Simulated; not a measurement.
# C7PSc6Ir2, a composed functional: a self-consistent calculation at fixed positions

Program: an electronic-structure code (development build), plane waves with its own PAW datasets. The cell is a crystal's, with a point defect. It was generated, and needn't be a real material.

## Input

Lengths are in Å, energies in eV and positions fractional. Keys for the starting density, mixing and convergence are left out.

```yaml
crystal:
  lattice:
    - [5.858689, 0.027933, -0.010074]
    - [2.898812, -6.224544, 0.031713]
    - [1.560536, 0.039816, -5.680371]
  atoms:
    - { symbol: C, position: [0.297645, 0.246009, 0.912744] }
    - { symbol: C, position: [0.467473, 0.230843, 0.117925] }
    - { symbol: C, position: [0.715136, 0.746218, 0.071607] }
    - { symbol: C, position: [0.546252, 0.726722, 0.933804] }
    - { symbol: C, position: [0.006143, 0.743415, 0.451636] }
    - { symbol: C, position: [0.232109, 0.756259, 0.577821] }
    - { symbol: C, position: [0.942906, 0.267041, 0.574716] }
    - { symbol: P, position: [0.795389, 0.258911, 0.414394] }
    - { symbol: Sc, position: [0.147513, 0.615642, 0.023261] }
    - { symbol: Sc, position: [0.812382, 0.350577, 0.988764] }
    - { symbol: Sc, position: [0.321624, 0.362632, 0.476017] }
    - { symbol: Sc, position: [0.67108, 0.617406, 0.504943] }
    - { symbol: Sc, position: [0.731937, 0.010677, 0.775854] }
    - { symbol: Sc, position: [0.221597, 0.005741, 0.250223] }
    - { symbol: Ir, position: [0.270855, 0.018179, 0.748049] }
    - { symbol: Ir, position: [0.693699, 0.013034, 0.304804] }
kpoints:
  mp_grid: { grid: [4, 3, 3], shift: [0.5, 0.0, 0.0] }
magnetization:
  spin_polarized: false
scf:
  occupations: { method: fermi_dirac }
  lower_state_search: "off"
hamiltonian:
  pseudopotentials: { kind: paw }
  xc:
    exchange: { pbe: { weight: 1.0, kappa: 0.484, mu: 0.2038 } }
    correlation: pbe
total_charge: -1
basis:
  ecutwfc: 420
```

## Result

- Free energy: -39037.5630 eV per cell, -2439.8477 eV per atom (its zero depends on the PAW datasets)
- Energy extrapolated to zero smearing: -39037.4768 eV per cell
- Valence electrons: 134
- k-points at the start of the run: 18
- Spin: not polarised

Electrons near each atom are the smooth valence density's integral over a sphere (radii in Å: C 1.06, P 1.39, Sc 1.40, Ir 1.40). The spheres may overlap, only waves up to 11 Å⁻¹ are summed, and the values aren't ionic charges.

| Atom | Electrons |
|---|---|
| C 1 | 3.86 |
| C 2 | 3.96 |
| C 3 | 3.97 |
| C 4 | 3.88 |
| C 5 | 3.69 |
| C 6 | 3.70 |
| C 7 | 4.35 |
| P 8 | 6.62 |
| Sc 9 | 9.63 |
| Sc 10 | 9.83 |
| Sc 11 | 10.01 |
| Sc 12 | 9.95 |
| Sc 13 | 9.90 |
| Sc 14 | 9.90 |
| Ir 15 | 16.24 |
| Ir 16 | 16.52 |

Long-wave Fourier components of the smooth valence density, as its integral over the cell times exp(-iG·r), in electrons:

| h k l | d, Å | Re | Im |
|---|---|---|---|
| 0 1 0 | 6.238 | 22.0 | -6.52 |
| 0 0 1 | 5.677 | -4.62 | -1.48 |
| 1 0 0 | 5.156 | -5.84 | 1.75 |
| 1 1 0 | 5.132 | -7.15 | -0.17 |
| 1 0 1 | 4.399 | 14.0 | -0.79 |
| 1 1 1 | 4.356 | 14.5 | -1.54 |
| 0 1 -1 | 4.223 | -2.16 | -1.35 |
| 0 1 1 | 4.175 | -2.58 | 1.48 |
| 1 1 -1 | 3.424 | -13.7 | -1.07 |
| 1 0 -1 | 3.418 | -4.72 | -1.89 |
| 1 -1 0 | 3.358 | -4.62 | -2.46 |
| 1 2 0 | 3.339 | -4.46 | -0.60 |
| 1 -1 1 | 3.130 | -9.95 | -0.54 |
| 0 2 0 | 3.119 | 12.8 | -6.53 |

This state isn't known to be the ground state.
